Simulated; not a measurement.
# F8Sc2Li2, a composed functional: a self-consistent calculation at fixed positions

Program: an electronic-structure code (development build), plane waves with its own PAW datasets. The cell matches entry 1535796 of the Crystallography Open Database, at 1.044 times its volume per atom.

## Input

Lengths are in Å, energies in eV and positions fractional. Keys for the starting density, mixing and convergence are left out.

```yaml
crystal:
  lattice:
    - [0.0, 5.05335, 0.0]
    - [5.05335, 0.0, 0.0]
    - [2.526675, 2.526675, -5.111081]
  atoms:
    - { symbol: F, position: [0.119, 0.3324, 0.914] }
    - { symbol: F, position: [0.8324, 0.967, 0.414] }
    - { symbol: F, position: [0.467, 0.7536, 0.914] }
    - { symbol: F, position: [0.2536, 0.619, 0.414] }
    - { symbol: F, position: [0.881, 0.6676, 0.086] }
    - { symbol: F, position: [0.1676, 0.033, 0.586] }
    - { symbol: F, position: [0.533, 0.2464, 0.086] }
    - { symbol: F, position: [0.7464, 0.381, 0.586] }
    - { symbol: Sc, position: [0.875, 0.625, 0.75] }
    - { symbol: Sc, position: [0.125, 0.375, 0.25] }
    - { symbol: Li, position: [0.375, 0.125, 0.75] }
    - { symbol: Li, position: [0.625, 0.875, 0.25] }
kpoints:
  mp_grid: { grid: [4, 4, 4], shift: [0.0, 0.0, 0.0] }
magnetization:
  spin_polarized: false
scf:
  occupations: { method: fermi_dirac }
  lower_state_search: "off"
hamiltonian:
  pseudopotentials: { kind: paw }
  xc: { exchange: r2scan, correlation: pbe }
basis:
  ecutwfc: 500
```

## Result

- Free energy: -11193.0722 eV per cell, -932.7560 eV per atom (its zero depends on the PAW datasets)
- Energy extrapolated to zero smearing: -11193.0722 eV per cell
- Valence electrons: 84
- k-points at the start of the run: 14
- Spin: not polarised

Electrons near each atom are the smooth valence density's integral over a sphere (radii in Å: F 0.96, Sc 1.40, Li 1.40). The spheres may overlap, only waves up to 11 Å⁻¹ are summed, and the values aren't ionic charges.

| Atom | Electrons |
|---|---|
| F 1 | 6.79 |
| F 2 | 6.79 |
| F 3 | 6.79 |
| F 4 | 6.79 |
| F 5 | 6.79 |
| F 6 | 6.79 |
| F 7 | 6.79 |
| F 8 | 6.79 |
| Sc 9 | 9.58 |
| Sc 10 | 9.58 |
| Li 11 | 3.71 |
| Li 12 | 3.71 |

Long-wave Fourier components of the smooth valence density, as its integral over the cell times exp(-iG·r), in electrons:

| h k l | d, Å | Re | Im |
|---|---|---|---|
| 0 1 0 | 4.530 | -11.0 | 0.00 |
| 0 1 1 | 4.530 | -11.0 | 0.00 |
| 1 0 0 | 4.530 | 11.0 | 0.00 |
| 1 0 1 | 4.530 | -11.0 | 0.00 |
| 1 1 0 | 2.929 | -13.2 | 0.00 |
| 1 1 2 | 2.929 | 13.2 | 0.00 |
| 1 -1 1 | 2.929 | 13.2 | 0.00 |
| 1 -1 -1 | 2.929 | -13.2 | 0.00 |
| 0 1 2 | 2.825 | -5.07 | 0.00 |
| 0 1 -1 | 2.825 | -5.07 | 0.00 |
| 1 0 2 | 2.825 | 5.07 | 0.00 |
| 1 0 -1 | 2.825 | -5.07 | 0.00 |
| 0 0 2 | 2.555 | 4.75 | 0.00 |
| 0 2 1 | 2.527 | -15.0 | 0.00 |

This state isn't known to be the ground state.
